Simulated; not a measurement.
# N4Ti4I4, a composed functional: a self-consistent calculation at fixed positions

Program: an electronic-structure code (development build), plane waves with its own PAW datasets. The cell is a slab in vacuum. It was generated, and needn't be a real material.

## Input

Lengths are in Å, energies in eV and positions fractional. Keys for the starting density, mixing and convergence are left out.

```yaml
crystal:
  lattice:
    - [5.345688, 0.0, 0.0]
    - [2.405278, 9.332831, 0.0]
    - [0.0, 0.0, 12.152705]
  atoms:
    - { symbol: "N", position: [0.082562, 0.988094, 0.039172] }
    - { symbol: "N", position: [0.473041, 0.072684, 0.262146] }
    - { symbol: "N", position: [0.535869, 0.049787, 0.033627] }
    - { symbol: "N", position: [0.957813, 0.138582, 0.23408] }
    - { symbol: Ti, position: [0.235555, 0.135602, 0.123678] }
    - { symbol: Ti, position: [0.656996, 0.200437, 0.331486] }
    - { symbol: Ti, position: [0.798171, 0.977355, 0.153894] }
    - { symbol: Ti, position: [0.207832, 0.05707, 0.367964] }
    - { symbol: I, position: [0.341989, 0.392927, 0.179137] }
    - { symbol: I, position: [0.744589, 0.477509, 0.382218] }
    - { symbol: I, position: [0.688647, 0.720579, 0.102512] }
    - { symbol: I, position: [0.115511, 0.799429, 0.308846] }
kpoints:
  mp_grid: { grid: [4, 2, 1], shift: [0.5, 0.5, 0.0] }
magnetization:
  spin_polarized: false
scf:
  occupations: { method: fermi_dirac }
  lower_state_search: "off"
hamiltonian:
  pseudopotentials: { kind: paw }
  xc: { exchange: r2scan, correlation: pbe }
basis:
  ecutwfc: 500
```

## Result

- Free energy: -41670.0183 eV per cell, -3472.5015 eV per atom (its zero depends on the PAW datasets)
- Energy extrapolated to zero smearing: -41669.8795 eV per cell
- Valence electrons: 136
- k-points at the start of the run: 4
- Spin: not polarised

Electrons near each atom are the smooth valence density's integral over a sphere (radii in Å: N 1.02, Ti 1.40, I 1.40). The spheres may overlap, only waves up to 11 Å⁻¹ are summed, and the values aren't ionic charges.

| Atom | Electrons |
|---|---|
| N 1 | 4.51 |
| N 2 | 4.99 |
| N 3 | 4.61 |
| N 4 | 4.94 |
| Ti 5 | 11.32 |
| Ti 6 | 11.09 |
| Ti 7 | 11.09 |
| Ti 8 | 10.91 |
| I 9 | 15.12 |
| I 10 | 15.07 |
| I 11 | 15.08 |
| I 12 | 15.11 |

Long-wave Fourier components of the smooth valence density, as the integral over the cell of the density times exp(-iG·r), in electrons:

| h k l | d, Å | Re | Im |
|---|---|---|---|
| 0 0 1 | 12.153 | 13.5 | -98.9 |
| 0 1 0 | 9.333 | 22.6 | -9.37 |
| 0 1 1 | 7.402 | 4.83 | -9.14 |
| 0 1 -1 | 7.402 | 23.6 | 20.5 |
| 0 0 2 | 6.076 | -25.5 | -5.97 |
| 1 0 0 | 5.176 | -2.56 | 3.81 |
| 1 1 0 | 5.099 | 1.03 | -0.68 |
| 0 1 2 | 5.092 | 0.74 | 1.06 |
| 0 1 -2 | 5.092 | -7.11 | 15.8 |
| 1 0 1 | 4.763 | -8.18 | -1.52 |
| 1 0 -1 | 4.763 | -6.57 | -2.45 |
| 1 1 1 | 4.702 | -14.6 | 5.31 |
| 1 1 -1 | 4.702 | -26.9 | 15.5 |
| 0 2 0 | 4.666 | 9.45 | -7.89 |

This state isn't known to be the ground state.
